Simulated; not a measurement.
# SeRb2Br6, PBE: a self-consistent calculation at fixed positions

Program: an electronic-structure code (development build), plane waves with its own PAW datasets. The cell is a known structure type with other elements put in, at an estimated volume. It was generated, and needn't be a real material.

## Input

Lengths are in Å, energies in eV and positions fractional. Keys for the starting density, mixing and convergence are left out.

```yaml
crystal:
  lattice:
    - [0.0, 5.094562, 5.094562]
    - [5.094562, 0.0, 5.094562]
    - [5.094562, 5.094562, 0.0]
  atoms:
    - { symbol: Se, position: [0.0, 0.0, 0.0] }
    - { symbol: Rb, position: [0.25, 0.25, 0.25] }
    - { symbol: Rb, position: [0.75, 0.75, 0.75] }
    - { symbol: Br, position: [0.76, 0.24, 0.24] }
    - { symbol: Br, position: [0.24, 0.76, 0.24] }
    - { symbol: Br, position: [0.24, 0.76, 0.76] }
    - { symbol: Br, position: [0.76, 0.24, 0.76] }
    - { symbol: Br, position: [0.24, 0.24, 0.76] }
    - { symbol: Br, position: [0.76, 0.76, 0.24] }
kpoints:
  mp_grid: { grid: [3, 3, 3], shift: [0.0, 0.0, 0.0] }
magnetization:
  spin_polarized: false
scf:
  occupations: { method: gaussian, width: 0.0492 }
  lower_state_search: "off"
hamiltonian:
  pseudopotentials: { kind: paw }
  xc: pbe
basis:
  ecutwfc: 420
```

## Result

- Free energy: -28710.2707 eV per cell, -3190.0301 eV per atom (its zero depends on the PAW datasets)
- Energy extrapolated to zero smearing: -28710.2707 eV per cell
- Valence electrons: 76
- k-points at the start of the run: 4
- Spin: not polarised

Electrons near each atom are the smooth valence density's integral over a sphere (radii in Å: Se 1.40, Rb 1.40, Br 1.40). The spheres may overlap, only waves up to 11 Å⁻¹ are summed, and the values aren't ionic charges.

| Atom | Electrons |
|---|---|
| Se 1 | 15.14 |
| Rb 2 | 7.46 |
| Rb 3 | 7.46 |
| Br 4 | 6.12 |
| Br 5 | 6.12 |
| Br 6 | 6.12 |
| Br 7 | 6.12 |
| Br 8 | 6.12 |
| Br 9 | 6.12 |

Long-wave Fourier components of the smooth valence density, as its integral over the cell times exp(-iG·r), in electrons:

| h k l | d, Å | Re | Im |
|---|---|---|---|
| 0 0 1 | 5.883 | 16.1 | 0.00 |
| 0 1 0 | 5.883 | 16.1 | 0.00 |
| 1 0 0 | 5.883 | 16.1 | 0.00 |
| 1 1 1 | 5.883 | 16.1 | 0.00 |
| 0 1 1 | 5.095 | 10.8 | 0.00 |
| 1 0 1 | 5.095 | 10.8 | 0.00 |
| 1 1 0 | 5.095 | 10.8 | 0.00 |
| 0 1 -1 | 3.602 | 14.4 | 0.00 |
| 1 0 -1 | 3.602 | 14.4 | 0.00 |
| 1 1 2 | 3.602 | 14.4 | 0.00 |
| 1 2 1 | 3.602 | 14.4 | 0.00 |
| 1 -1 0 | 3.602 | 14.4 | 0.00 |
| 2 1 1 | 3.602 | 14.4 | 0.00 |
| 0 1 2 | 3.072 | 10.5 | 0.00 |

This state isn't known to be the ground state.
